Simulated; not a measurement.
# K2Gd2S4, PBE: a self-consistent calculation at fixed positions

Program: an electronic-structure code (development build), plane waves with its own PAW datasets. The cell is strained, with displaced atoms. It was generated, and needn't be a real material.

## Input

Lengths are in Å, energies in eV and positions fractional. Keys for the starting density, mixing and convergence are left out.

```yaml
crystal:
  lattice:
    - [5.951386, 3.404098, -0.009915]
    - [-2.030075, 3.484258, 0.019291]
    - [-0.003027, -2.284672, 7.048788]
  atoms:
    - { symbol: K, position: [0.998444, 0.041267, 0.005961] }
    - { symbol: K, position: [0.510452, 0.583562, 0.037745] }
    - { symbol: Gd, position: [0.234244, 0.714403, 0.495671] }
    - { symbol: Gd, position: [0.83077, 0.279698, 0.469527] }
    - { symbol: S, position: [0.177613, 0.433296, 0.783229] }
    - { symbol: S, position: [0.619604, 0.893345, 0.705792] }
    - { symbol: S, position: [0.429746, 0.150988, 0.318393] }
    - { symbol: S, position: [0.884884, 0.680179, 0.272902] }
kpoints:
  mp_grid: { grid: [3, 5, 3], shift: [0.0, 0.5, 0.0] }
magnetization:
  spin_polarized: false
scf:
  occupations: { method: fermi_dirac }
  lower_state_search: "off"
hamiltonian:
  pseudopotentials: { kind: paw }
  xc: pbe
basis:
  ecutwfc: 420
```

## Result

- Free energy: -25345.3211 eV per cell, -3168.1651 eV per atom (its zero depends on the PAW datasets)
- Energy extrapolated to zero smearing: -25344.5092 eV per cell
- Valence electrons: 78
- k-points at the start of the run: 23
- Spin: not polarised

Electrons near each atom are the smooth valence density's integral over a sphere (radii in Å: K 1.40, Gd 1.40, S 1.32). The spheres may overlap, only waves up to 11 Å⁻¹ are summed, and the values aren't ionic charges.

| Atom | Electrons |
|---|---|
| K 1 | 7.93 |
| K 2 | 7.98 |
| Gd 3 | 15.84 |
| Gd 4 | 15.93 |
| S 5 | 5.33 |
| S 6 | 5.19 |
| S 7 | 5.34 |
| S 8 | 5.59 |

Long-wave Fourier components of the smooth valence density, as its integral over the cell times exp(-iG·r), in electrons:

| h k l | d, Å | Re | Im |
|---|---|---|---|
| 0 0 1 | 7.056 | -19.3 | -5.26 |
| 1 0 0 | 6.765 | 6.81 | -1.24 |
| 1 0 -1 | 5.336 | -10.0 | 1.98 |
| 1 0 1 | 4.529 | -1.13 | 0.27 |
| 0 1 0 | 3.887 | -4.48 | 2.60 |
| 0 1 -1 | 3.867 | 5.14 | 0.54 |
| 0 0 2 | 3.528 | 22.2 | 5.27 |
| 1 -1 0 | 3.447 | -12.3 | 9.27 |
| 1 1 -1 | 3.414 | -6.01 | 1.91 |
| 2 0 0 | 3.382 | -5.45 | 6.89 |
| 1 0 -2 | 3.360 | 7.49 | -6.69 |
| 1 -1 1 | 3.303 | 21.6 | 0.49 |
| 1 1 0 | 3.299 | 18.2 | -3.02 |
| 2 0 -1 | 3.264 | 14.1 | -5.01 |

This state isn't known to be the ground state.
